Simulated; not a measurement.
# Sb2PSe2, PBE with spin-orbit coupling: a self-consistent calculation at fixed positions

Program: an electronic-structure code (development build), plane waves with its own PAW datasets. The cell is a known structure type with other elements put in, then strained and with its atoms displaced. It was generated, and needn't be a real material.

## Input

Lengths are in Å, energies in eV and positions fractional. Keys for the starting density, mixing and convergence are left out.

```yaml
crystal:
  lattice:
    - [2.012587, 3.555566, -0.018638]
    - [-2.09623, 3.603858, -0.155846]
    - [0.355942, -2.627338, 9.187709]
  atoms:
    - { symbol: Sb, position: [0.419724, 0.371625, 0.18222] }
    - { symbol: Sb, position: [0.599839, 0.595306, 0.801802] }
    - { symbol: P, position: [0.205464, 0.223749, 0.619] }
    - { symbol: Se, position: [0.771617, 0.792107, 0.338757] }
    - { symbol: Se, position: [0.017797, 0.013198, 0.994786] }
kpoints:
  mp_grid: { grid: [5, 5, 2], shift: [0.0, 0.0, 0.0] }
magnetization:
  noncollinear: true
  spin_orbit: true
scf:
  occupations: { method: fermi_dirac }
hamiltonian:
  pseudopotentials: { kind: paw_fr }
  xc: pbe
basis:
  ecutwfc: 420
```

## Result

- Free energy: -24667.3870 eV per cell, -4933.4774 eV per atom (its zero depends on the PAW datasets)
- Energy extrapolated to zero smearing: -24667.3447 eV per cell
- Valence electrons: 67
- k-points at the start of the run: 26
- Spin: spinor wavefunctions, with every site's spin moment under 0.01 μB

Electrons near each atom are the smooth valence density's integral over a sphere (radii in Å: Sb 1.40, P 1.39, Se 1.40). The spheres may overlap, only waves up to 11 Å⁻¹ are summed, and the values aren't ionic charges.

| Atom | Electrons |
|---|---|
| Sb 1 | 12.95 |
| Sb 2 | 12.89 |
| P 3 | 4.02 |
| Se 4 | 14.89 |
| Se 5 | 15.00 |

Long-wave Fourier components of the smooth valence density, as its integral over the cell times exp(-iG·r), in electrons:

| h k l | d, Å | Re | Im |
|---|---|---|---|
| 0 0 1 | 9.105 | 14.0 | -8.81 |
| 0 0 2 | 4.553 | -8.98 | 7.88 |
| 1 1 -1 | 3.568 | -1.13 | -12.2 |
| 0 1 -1 | 3.546 | 4.95 | -3.06 |
| 0 1 0 | 3.521 | 0.32 | 6.69 |
| 1 0 0 | 3.512 | -2.58 | 9.26 |
| 1 1 0 | 3.418 | 4.47 | 1.58 |
| 1 0 -1 | 3.386 | 2.67 | -5.72 |
| 1 1 -2 | 3.234 | 4.16 | 3.63 |
| 1 0 1 | 3.178 | 5.88 | -6.20 |
| 0 1 -2 | 3.124 | 39.4 | -8.78 |
| 0 1 1 | 3.072 | 3.88 | -9.57 |
| 0 0 3 | 3.035 | 6.99 | -1.12 |
| 1 1 1 | 2.926 | 37.9 | 5.51 |

This state isn't known to be the ground state.
